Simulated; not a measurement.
# CsF, PBE: a self-consistent calculation at fixed positions

Program: an electronic-structure code (development build), plane waves with its own PAW datasets. The cell is a known structure type with other elements put in, then strained and with its atoms displaced. It was generated, and needn't be a real material.

## Input

Lengths are in Å, energies in eV and positions fractional. Keys for the starting density, mixing and convergence are left out.

```yaml
crystal:
  lattice:
    - [0.003565, 2.923919, 2.855748]
    - [2.875092, -0.021195, 2.880509]
    - [2.851062, 2.924649, 0.002835]
  atoms:
    - { symbol: Cs, position: [0.009019, 0.031804, 0.947526] }
    - { symbol: F, position: [0.523947, 0.502279, 0.489909] }
kpoints:
  mp_grid: { grid: [5, 5, 5], shift: [0.0, 0.5, 0.0] }
magnetization:
  spin_polarized: false
scf:
  occupations: { method: fermi_dirac }
  lower_state_search: "off"
hamiltonian:
  pseudopotentials: { kind: paw }
  xc: pbe
basis:
  ecutwfc: 420
```

## Result

- Free energy: -6481.4666 eV per cell, -3240.7333 eV per atom (its zero depends on the PAW datasets)
- Energy extrapolated to zero smearing: -6481.4666 eV per cell
- Valence electrons: 16
- k-points at the start of the run: 63
- Spin: not polarised

Electrons near each atom are the smooth valence density's integral over a sphere (radii in Å: Cs 1.40, F 0.96). The spheres may overlap, only waves up to 11 Å⁻¹ are summed, and the values aren't ionic charges.

| Atom | Electrons |
|---|---|
| Cs 1 | 6.73 |
| F 2 | 6.69 |

Long-wave Fourier components of the smooth valence density, as the integral over the cell of the density times exp(-iG·r), in electrons:

| h k l | d, Å | Re | Im |
|---|---|---|---|
| 0 1 0 | 3.361 | -2.28 | -0.65 |
| 1 1 1 | 3.328 | -2.22 | 0.86 |
| 0 0 1 | 3.323 | -2.42 | 0.80 |
| 1 0 0 | 3.322 | -2.18 | 0.67 |
| 1 0 1 | 2.935 | 8.30 | 0.30 |
| 1 1 0 | 2.867 | 8.03 | -1.59 |
| 0 1 1 | 2.861 | 8.15 | 0.62 |
| 0 1 -1 | 2.058 | 4.74 | -0.69 |
| 1 -1 0 | 2.056 | 4.79 | -0.45 |
| 2 1 1 | 2.043 | 4.65 | -1.01 |
| 1 1 2 | 2.042 | 4.71 | 0.12 |
| 1 2 1 | 2.035 | 4.71 | -0.56 |
| 1 0 -1 | 2.015 | 4.51 | -1.09 |
| 1 -1 1 | 1.770 | -3.31 | 0.31 |

This state isn't known to be the ground state.
